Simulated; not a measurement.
# SnNbRh, PBE with spin-orbit coupling: a self-consistent calculation at fixed positions

Program: an electronic-structure code (development build), plane waves with its own PAW datasets. The cell matches entry 1523921 of the Crystallography Open Database, at 1.049 times its volume per atom.

## Input

Lengths are in Å, energies in eV and positions fractional. Keys for the starting density, mixing and convergence are left out.

```yaml
crystal:
  lattice:
    - [0.0, 3.115217, 3.115217]
    - [3.115217, 0.0, 3.115217]
    - [3.115217, 3.115217, 0.0]
  atoms:
    - { symbol: Sn, position: [0.25, 0.25, 0.25] }
    - { symbol: Nb, position: [0.0, 0.0, 0.0] }
    - { symbol: Rh, position: [0.5, 0.5, 0.5] }
kpoints:
  mp_grid: { grid: [5, 5, 5], shift: [0.0, 0.0, 0.0] }
magnetization:
  noncollinear: true
  spin_orbit: true
scf:
  occupations: { method: fermi_dirac }
hamiltonian:
  pseudopotentials: { kind: paw_fr }
  xc: pbe
basis:
  ecutwfc: 420
```

## Result

- Free energy: -16983.3177 eV per cell, -5661.1059 eV per atom (its zero depends on the PAW datasets)
- Energy extrapolated to zero smearing: -16983.2567 eV per cell
- Valence electrons: 44
- k-points at the start of the run: 10
- Spin: spinor wavefunctions, with every site's spin moment under 0.01 μB

Electrons near each atom are the smooth valence density's integral over a sphere (radii in Å: Sn 1.40, Nb 1.40, Rh 1.40). The spheres may overlap, only waves up to 11 Å⁻¹ are summed, and the values aren't ionic charges.

| Atom | Electrons |
|---|---|
| Sn 1 | 12.78 |
| Nb 2 | 11.24 |
| Rh 3 | 16.23 |

Long-wave Fourier components of the smooth valence density, as its integral over the cell times exp(-iG·r), in electrons:

| h k l | d, Å | Re | Im |
|---|---|---|---|
| 0 0 1 | 3.597 | -4.21 | -9.36 |
| 0 1 0 | 3.597 | -4.21 | -9.36 |
| 1 0 0 | 3.597 | -4.21 | -9.36 |
| 1 1 1 | 3.597 | -4.21 | 9.36 |
| 0 1 1 | 3.115 | 9.57 | 0.00 |
| 1 0 1 | 3.115 | 9.57 | 0.00 |
| 1 1 0 | 3.115 | 9.57 | 0.00 |
| 1 2 1 | 2.203 | 18.0 | 0.00 |
| 2 1 1 | 2.203 | 18.0 | 0.00 |
| 0 1 -1 | 2.203 | 18.0 | 0.00 |
| 1 0 -1 | 2.203 | 18.0 | 0.00 |
| 1 1 2 | 2.203 | 18.0 | 0.00 |
| 1 -1 0 | 2.203 | 18.0 | 0.00 |
| 1 2 2 | 1.879 | -2.68 | -4.68 |

This state isn't known to be the ground state.
